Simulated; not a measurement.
# Cs2YCl6Na, PBEsol: a self-consistent calculation at fixed positions

Program: an electronic-structure code (development build), plane waves with its own PAW datasets. The cell is strained, with displaced atoms. It was generated, and needn't be a real material.

## Input

Lengths are in Å, energies in eV and positions fractional. Keys for the starting density, mixing and convergence are left out.

```yaml
crystal:
  lattice:
    - [-0.000517, 5.330014, 5.325554]
    - [5.339553, -0.005726, 5.330763]
    - [5.338085, 5.333755, -0.004257]
  atoms:
    - { symbol: Cs, position: [0.253028, 0.254567, 0.248321] }
    - { symbol: Cs, position: [0.758053, 0.738538, 0.752735] }
    - { symbol: "Y", position: [0.99989, 0.011693, 0.985849] }
    - { symbol: Cl, position: [0.749159, 0.249003, 0.249526] }
    - { symbol: Cl, position: [0.240553, 0.753923, 0.245977] }
    - { symbol: Cl, position: [0.244794, 0.759571, 0.755048] }
    - { symbol: Cl, position: [0.768095, 0.239912, 0.756835] }
    - { symbol: Cl, position: [0.246715, 0.245887, 0.758605] }
    - { symbol: Cl, position: [0.751622, 0.751158, 0.248478] }
    - { symbol: Na, position: [0.488018, 0.501802, 0.494659] }
kpoints:
  mp_grid: { grid: [3, 3, 3], shift: [0.0, 0.0, 0.0] }
magnetization:
  spin_polarized: false
scf:
  occupations: { method: fermi_dirac }
  lower_state_search: "off"
hamiltonian:
  pseudopotentials: { kind: paw }
  xc: pbesol
total_charge: 1
basis:
  ecutwfc: 420
```

## Result

- Free energy: -22830.8973 eV per cell, -2283.0897 eV per atom (its zero depends on the PAW datasets)
- Energy extrapolated to zero smearing: -22830.7633 eV per cell
- Valence electrons: 79
- k-points at the start of the run: 14
- Spin: not polarised

Electrons near each atom are the smooth valence density's integral over a sphere (radii in Å: Cs 1.40, Y 1.40, Cl 1.28, Na 1.40). The spheres may overlap, only waves up to 11 Å⁻¹ are summed, and the values aren't ionic charges.

| Atom | Electrons |
|---|---|
| Cs 1 | 6.65 |
| Cs 2 | 6.65 |
| Y 3 | 8.88 |
| Cl 4 | 6.14 |
| Cl 5 | 6.14 |
| Cl 6 | 6.16 |
| Cl 7 | 6.20 |
| Cl 8 | 6.18 |
| Cl 9 | 6.12 |
| Na 10 | 8.31 |

Long-wave Fourier components of the smooth valence density, as its integral over the cell times exp(-iG·r), in electrons:

| h k l | d, Å | Re | Im |
|---|---|---|---|
| 0 1 0 | 6.165 | 1.06 | -0.56 |
| 0 0 1 | 6.162 | 1.78 | 0.49 |
| 1 0 0 | 6.157 | 2.24 | -0.64 |
| 1 1 1 | 6.156 | 2.30 | -0.68 |
| 0 1 1 | 5.339 | 15.2 | 0.53 |
| 1 0 1 | 5.335 | 15.2 | 2.34 |
| 1 1 0 | 5.330 | 15.2 | -0.28 |
| 1 -1 0 | 3.775 | 13.3 | 0.59 |
| 0 1 -1 | 3.774 | 13.2 | -1.86 |
| 1 1 2 | 3.773 | 13.2 | 1.79 |
| 1 2 1 | 3.772 | 13.2 | 0.76 |
| 1 0 -1 | 3.772 | 13.2 | -1.30 |
| 2 1 1 | 3.767 | 13.2 | 1.31 |
| 0 2 1 | 3.220 | -0.85 | -0.35 |

This state isn't known to be the ground state.
